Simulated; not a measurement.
# Li4Mn4Pt8, PBE: a self-consistent calculation at fixed positions

Program: an electronic-structure code (development build), plane waves with its own PAW datasets. The cell is a known structure type with other elements put in, at an estimated volume. It was generated, and needn't be a real material.

## Input

Lengths are in Å, energies in eV and positions fractional. Keys for the starting density, mixing and convergence are left out.

```yaml
crystal:
  lattice:
    - [3.12698788, 5.0704896, 0.0]
    - [3.12698788, -5.0704896, 0.0]
    - [0.0, 0.0, 6.404419]
  symmetry: { detect: false, time_reversal: true }
  atoms:
    - { symbol: Li, position: [0.25, 0.0, 0.125] }
    - { symbol: Li, position: [0.75, 0.5, 0.125] }
    - { symbol: Li, position: [0.25, 0.5, 0.875] }
    - { symbol: Li, position: [0.75, 0.0, 0.875] }
    - { symbol: Mn, position: [0.25, 0.0, 0.643], spin: 4.5 }
    - { symbol: Mn, position: [0.75, 0.5, 0.643], spin: 4.5 }
    - { symbol: Mn, position: [0.25, 0.5, 0.357], spin: 4.5 }
    - { symbol: Mn, position: [0.75, 0.0, 0.357], spin: 4.5 }
    - { symbol: Pt, position: [0.0, 0.25, 0.136] }
    - { symbol: Pt, position: [0.5, 0.75, 0.136] }
    - { symbol: Pt, position: [0.0, 0.75, 0.864] }
    - { symbol: Pt, position: [0.5, 0.25, 0.864] }
    - { symbol: Pt, position: [0.0, 0.25, 0.6] }
    - { symbol: Pt, position: [0.5, 0.75, 0.6] }
    - { symbol: Pt, position: [0.0, 0.75, 0.4] }
    - { symbol: Pt, position: [0.5, 0.25, 0.4] }
kpoints:
  mp_grid: { grid: [4, 4, 3], shift: [0.0, 0.0, 0.0] }
magnetization:
  spin_polarized: true
scf:
  occupations: { method: fermi_dirac }
  lower_state_search: standard
hamiltonian:
  pseudopotentials: { kind: paw }
  xc: pbe
basis:
  ecutwfc: 420
```

## Result

- Free energy: -116584.8384 eV per cell, -7286.5524 eV per atom (its zero depends on the PAW datasets)
- Energy extrapolated to zero smearing: -116584.6819 eV per cell
- Valence electrons: 216
- k-points at the start of the run: 26
- Spin: collinear

Electrons near each atom are the smooth valence density's integral over a sphere (radii in Å: Li 1.40, Mn 1.40, Pt 1.40). The spheres may overlap, only waves up to 11 Å⁻¹ are summed, and the values aren't ionic charges. The spin moments are the program's own, from other spheres that don't overlap.

| Atom | Electrons | Spin moment, μB |
|---|---|---|
| Li 1 | 3.94 | 0.01 |
| Li 2 | 3.94 | -0.01 |
| Li 3 | 3.94 | 0.01 |
| Li 4 | 3.94 | -0.01 |
| Mn 5 | 16.39 | -2.25 |
| Mn 6 | 16.39 | 2.25 |
| Mn 7 | 16.39 | -2.25 |
| Mn 8 | 16.39 | 2.25 |
| Pt 9 | 17.53 | 0.00 |
| Pt 10 | 17.53 | 0.00 |
| Pt 11 | 17.53 | 0.00 |
| Pt 12 | 17.53 | 0.00 |
| Pt 13 | 17.41 | 0.00 |
| Pt 14 | 17.41 | 0.00 |
| Pt 15 | 17.41 | 0.00 |
| Pt 16 | 17.41 | 0.00 |

Long-wave Fourier components of the smooth valence density, as its integral over the cell times exp(-iG·r), in electrons:

| h k l | d, Å | Re | Im |
|---|---|---|---|
| 0 0 1 | 6.404 | -36.4 | 0.00 |
| 1 -1 1 | 3.975 | 40.2 | 0.00 |
| 1 -1 -1 | 3.975 | -40.2 | 0.00 |
| 0 0 2 | 3.202 | -1.91 | 0.00 |
| 1 1 1 | 2.810 | 19.2 | 0.00 |
| 1 1 -1 | 2.810 | -19.2 | 0.00 |
| 1 -1 2 | 2.708 | 30.9 | 0.00 |
| 1 -1 -2 | 2.708 | -30.9 | 0.00 |
| 0 2 0 | 2.662 | -31.5 | 0.00 |
| 2 0 0 | 2.662 | 31.5 | 0.00 |
| 2 -2 0 | 2.535 | -116 | 0.00 |
| 0 2 1 | 2.458 | -12.5 | 0.00 |
| 0 2 -1 | 2.458 | -12.5 | 0.00 |
| 2 0 1 | 2.458 | 12.4 | 0.00 |

This state isn't known to be the ground state.
